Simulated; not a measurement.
# HgSe4Sn, r2SCAN with spin-orbit coupling: a self-consistent calculation at fixed positions

Program: an electronic-structure code (development build), plane waves with its own PAW datasets. The cell is a crystal's, with a point defect. It was generated, and needn't be a real material.

## Input

Lengths are in Å, energies in eV and positions fractional. Keys for the starting density, mixing and convergence are left out.

```yaml
crystal:
  lattice:
    - [0.013976, 5.717033, -0.030053]
    - [5.728196, 0.013976, 0.035783]
    - [2.835294, 2.895566, -5.863652]
  atoms:
    - { symbol: Hg, position: [0.503668, 0.514874, 0.006717] }
    - { symbol: Se, position: [0.870948, 0.313443, 0.785468] }
    - { symbol: Se, position: [0.669392, 0.673722, 0.220643] }
    - { symbol: Se, position: [0.331265, 0.910791, 0.777553] }
    - { symbol: Se, position: [0.094961, 0.113828, 0.220517] }
    - { symbol: Sn, position: [0.773359, 0.255011, 0.488101] }
kpoints:
  mp_grid: { grid: [4, 4, 3], shift: [0.0, 0.5, 0.5] }
magnetization:
  noncollinear: true
  spin_orbit: true
scf:
  occupations: { method: fermi_dirac, width: 0.0102 }
hamiltonian:
  pseudopotentials: { kind: paw_fr }
  xc: r2scan
basis:
  ecutwfc: 500
```

## Result

- Free energy: -41730.3280 eV per cell, -6955.0547 eV per atom (its zero depends on the PAW datasets)
- Energy extrapolated to zero smearing: -41730.3269 eV per cell
- Valence electrons: 98
- k-points at the start of the run: 24
- Spin: spinor wavefunctions, with every site's spin moment under 0.01 μB

Electrons near each atom are the smooth valence density's integral over a sphere (radii in Å: Hg 1.40, Se 1.40, Sn 1.40). The spheres may overlap, only waves up to 11 Å⁻¹ are summed, and the values aren't ionic charges.

| Atom | Electrons |
|---|---|
| Hg 1 | 18.62 |
| Se 2 | 14.86 |
| Se 3 | 14.86 |
| Se 4 | 14.80 |
| Se 5 | 14.90 |
| Sn 6 | 12.26 |

Long-wave Fourier components of the smooth valence density, as its integral over the cell times exp(-iG·r), in electrons:

| h k l | d, Å | Re | Im |
|---|---|---|---|
| 0 0 1 | 5.866 | 16.5 | -1.68 |
| 0 1 0 | 5.172 | -6.60 | -11.7 |
| 1 0 1 | 5.160 | -9.31 | -11.1 |
| 0 1 1 | 5.122 | -7.14 | 14.6 |
| 1 0 0 | 5.118 | -7.58 | 13.6 |
| 1 1 1 | 4.056 | 6.89 | -1.05 |
| 1 -1 0 | 4.036 | 7.46 | 2.47 |
| 1 -1 1 | 3.350 | 25.6 | -43.0 |
| 1 1 0 | 3.338 | 23.9 | -46.1 |
| 1 1 2 | 3.334 | 21.4 | 40.3 |
| 1 -1 -1 | 3.300 | 18.9 | 43.1 |
| 0 1 -1 | 3.248 | -17.9 | 6.45 |
| 1 0 2 | 3.244 | -17.5 | 8.55 |
| 1 0 -1 | 3.212 | -18.7 | -6.03 |

A later search on this cell and these settings reached a state 7.7 meV per atom lower, so the state above isn't the ground state.
